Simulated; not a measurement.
# Ho3Ag3Ge3, PBE: a self-consistent calculation at fixed positions

Program: an electronic-structure code (development build), plane waves with its own PAW datasets. The cell is strained, with displaced atoms. It was generated, and needn't be a real material.

## Input

Lengths are in Å, energies in eV and positions fractional. Keys for the starting density, mixing and convergence are left out.

```yaml
crystal:
  lattice:
    - [7.036135, -0.002352, 0.000973]
    - [-3.520105, 6.097003, -0.000272]
    - [0.000575, 0.000146, 4.157275]
  atoms:
    - { symbol: Ho, position: [0.596869, 0.008966, 0.044325] }
    - { symbol: Ho, position: [0.402775, 0.424522, 0.023524] }
    - { symbol: Ho, position: [0.000276, 0.598317, 0.991896] }
    - { symbol: Ag, position: [0.343093, 0.698632, 0.513176] }
    - { symbol: Ag, position: [0.657676, 0.335643, 0.515055] }
    - { symbol: Ag, position: [0.04026, 0.040917, 0.032624] }
    - { symbol: Ge, position: [0.236697, 0.017054, 0.47813] }
    - { symbol: Ge, position: [0.746091, 0.744013, 0.534334] }
    - { symbol: Ge, position: [0.001288, 0.232903, 0.517697] }
kpoints:
  mp_grid: { grid: [3, 3, 4], shift: [0.5, 0.0, 0.0] }
magnetization:
  spin_polarized: false
scf:
  occupations: { method: fermi_dirac }
  lower_state_search: "off"
hamiltonian:
  pseudopotentials: { kind: paw }
  xc: pbe
basis:
  ecutwfc: 420
```

## Result

- Free energy: -69610.0412 eV per cell, -7734.4490 eV per atom (its zero depends on the PAW datasets)
- Energy extrapolated to zero smearing: -69609.0157 eV per cell
- Valence electrons: 162
- k-points at the start of the run: 19
- Spin: not polarised

Electrons near each atom are the smooth valence density's integral over a sphere (radii in Å: Ho 1.40, Ag 1.40, Ge 1.40). The spheres may overlap, only waves up to 11 Å⁻¹ are summed, and the values aren't ionic charges.

| Atom | Electrons |
|---|---|
| Ho 1 | 19.03 |
| Ho 2 | 19.11 |
| Ho 3 | 19.00 |
| Ag 4 | 18.31 |
| Ag 5 | 18.31 |
| Ag 6 | 18.49 |
| Ge 7 | 13.12 |
| Ge 8 | 12.94 |
| Ge 9 | 13.03 |

Long-wave Fourier components of the smooth valence density, as its integral over the cell times exp(-iG·r), in electrons:

| h k l | d, Å | Re | Im |
|---|---|---|---|
| 0 1 0 | 6.096 | 2.66 | -2.85 |
| 1 -1 0 | 6.096 | 3.01 | -0.31 |
| 1 0 0 | 6.092 | -0.77 | -4.34 |
| 0 0 1 | 4.157 | -0.84 | -4.33 |
| 1 -2 0 | 3.520 | 10.5 | 17.5 |
| 1 1 0 | 3.518 | 12.9 | -0.32 |
| 2 -1 0 | 3.518 | 15.1 | -15.0 |
| 1 -1 1 | 3.435 | 5.67 | 1.17 |
| 0 1 1 | 3.435 | -0.97 | -10.2 |
| 0 1 -1 | 3.434 | 6.19 | 5.51 |
| 1 0 1 | 3.434 | 4.93 | -0.69 |
| 1 -1 -1 | 3.434 | 4.39 | 3.75 |
| 1 0 -1 | 3.433 | 11.8 | -6.32 |
| 0 2 0 | 3.048 | 11.1 | -11.0 |

This state isn't known to be the ground state.
